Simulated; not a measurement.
# Os3LaSi2, r2SCAN with spin-orbit coupling: a self-consistent calculation at fixed positions

Program: an electronic-structure code (development build), plane waves with its own PAW datasets. The cell is a known structure type with other elements put in, then strained and with its atoms displaced. It was generated, and needn't be a real material.

## Input

Lengths are in Å, energies in eV and positions fractional. Keys for the starting density, mixing and convergence are left out.

```yaml
crystal:
  lattice:
    - [5.526434, 0.00107, -0.008531]
    - [-2.76229, 4.784141, -0.000503]
    - [-0.005963, -0.003849, 3.865481]
  atoms:
    - { symbol: Os, position: [0.491434, 0.00746, 0.482651] }
    - { symbol: Os, position: [0.488929, 0.486132, 0.497497] }
    - { symbol: Os, position: [0.003614, 0.500956, 0.478666] }
    - { symbol: La, position: [0.972047, 0.967273, 0.001175] }
    - { symbol: Si, position: [0.370039, 0.670656, 0.003462] }
    - { symbol: Si, position: [0.660687, 0.328317, 0.94807] }
kpoints:
  mp_grid: { grid: [4, 4, 5], shift: [0.0, 0.0, 0.5] }
magnetization:
  noncollinear: true
  spin_orbit: true
scf:
  occupations: { method: fermi_dirac }
hamiltonian:
  pseudopotentials: { kind: paw_fr }
  xc: r2scan
basis:
  ecutwfc: 500
```

## Result

- Free energy: -41649.4573 eV per cell, -6941.5762 eV per atom (its zero depends on the PAW datasets)
- Energy extrapolated to zero smearing: -41649.3892 eV per cell
- Valence electrons: 67
- k-points at the start of the run: 42
- Spin: spinor wavefunctions, with every site's spin moment under 0.01 μB

Electrons near each atom are the smooth valence density's integral over a sphere (radii in Å: Os 1.40, La 1.40, Si 1.40). The spheres may overlap, only waves up to 11 Å⁻¹ are summed, and the values aren't ionic charges.

| Atom | Electrons |
|---|---|
| Os 1 | 15.11 |
| Os 2 | 15.19 |
| Os 3 | 14.98 |
| La 4 | 8.26 |
| Si 5 | 3.96 |
| Si 6 | 4.05 |

Long-wave Fourier components of the smooth valence density, as its integral over the cell times exp(-iG·r), in electrons:

| h k l | d, Å | Re | Im |
|---|---|---|---|
| 1 0 0 | 4.787 | -8.57 | -0.29 |
| 1 -1 0 | 4.785 | -7.45 | -1.31 |
| 0 1 0 | 4.785 | -7.98 | -0.16 |
| 0 0 1 | 3.865 | -24.3 | -2.38 |
| 1 0 -1 | 3.013 | 12.2 | 2.44 |
| 0 1 -1 | 3.010 | 11.6 | 1.90 |
| 1 -1 -1 | 3.009 | 11.8 | -0.92 |
| 1 -1 1 | 3.004 | 12.3 | 2.83 |
| 0 1 1 | 3.004 | 12.3 | 2.21 |
| 1 0 1 | 3.002 | 11.3 | 1.78 |
| 2 -1 0 | 2.763 | -3.70 | 1.33 |
| 1 1 0 | 2.763 | -3.86 | 2.60 |
| 1 -2 0 | 2.762 | -3.48 | -1.44 |
| 2 0 0 | 2.393 | 22.6 | 2.20 |

This state isn't known to be the ground state.
